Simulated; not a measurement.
# Se3Sb2, a composed functional: a self-consistent calculation at fixed positions

Program: an electronic-structure code (development build), plane waves with its own PAW datasets. The cell is a known structure type with other elements put in, at an estimated volume. It was generated, and needn't be a real material.

## Input

Lengths are in Å, energies in eV and positions fractional. Keys for the starting density, mixing and convergence are left out.

```yaml
crystal:
  lattice:
    - [2.081116, 3.604596, 0.0]
    - [-2.081116, 3.604596, 0.0]
    - [-2.081116, 1.201529, 10.074997]
  atoms:
    - { symbol: Se, position: [0.401, 0.198, 0.203] }
    - { symbol: Se, position: [0.599, 0.802, 0.797] }
    - { symbol: Sb, position: [0.222, 0.556, 0.666] }
    - { symbol: Sb, position: [0.778, 0.444, 0.334] }
    - { symbol: Se, position: [0.0, 0.0, 0.0] }
kpoints:
  mp_grid: { grid: [5, 5, 2], shift: [0.0, 0.5, 0.0] }
magnetization:
  spin_polarized: false
scf:
  occupations: { method: fermi_dirac }
  lower_state_search: "off"
hamiltonian:
  pseudopotentials: { kind: paw }
  xc: { exchange: r2scan, correlation: pbe }
basis:
  ecutwfc: 500
```

## Result

- Free energy: -29428.5102 eV per cell, -5885.7020 eV per atom (its zero depends on the PAW datasets)
- Energy extrapolated to zero smearing: -29428.4844 eV per cell
- Valence electrons: 78
- k-points at the start of the run: 18
- Spin: not polarised

Electrons near each atom are the smooth valence density's integral over a sphere (radii in Å: Se 1.40, Sb 1.40). The spheres may overlap, only waves up to 11 Å⁻¹ are summed, and the values aren't ionic charges.

| Atom | Electrons |
|---|---|
| Se 1 | 14.87 |
| Se 2 | 14.87 |
| Sb 3 | 12.91 |
| Sb 4 | 12.91 |
| Se 5 | 14.79 |

Long-wave Fourier components of the smooth valence density, as its integral over the cell times exp(-iG·r), in electrons:

| h k l | d, Å | Re | Im |
|---|---|---|---|
| 0 0 1 | 10.075 | 10.2 | 0.00 |
| 0 0 2 | 5.037 | -20.4 | 0.00 |
| 1 1 0 | 3.579 | -3.91 | 0.00 |
| 1 0 0 | 3.579 | -3.91 | 0.00 |
| 0 1 1 | 3.579 | -3.91 | 0.00 |
| 1 1 1 | 3.506 | 0.94 | 0.00 |
| 0 1 0 | 3.506 | 0.94 | 0.00 |
| 1 0 -1 | 3.506 | 0.94 | 0.00 |
| 0 0 3 | 3.358 | 12.9 | 0.00 |
| 1 1 -1 | 3.253 | 7.68 | 0.00 |
| 1 0 1 | 3.253 | 7.68 | 0.00 |
| 0 1 2 | 3.253 | 7.71 | 0.00 |
| 0 1 -1 | 3.096 | 47.2 | 0.00 |
| 1 1 2 | 3.096 | 47.1 | 0.00 |

This state isn't known to be the ground state.
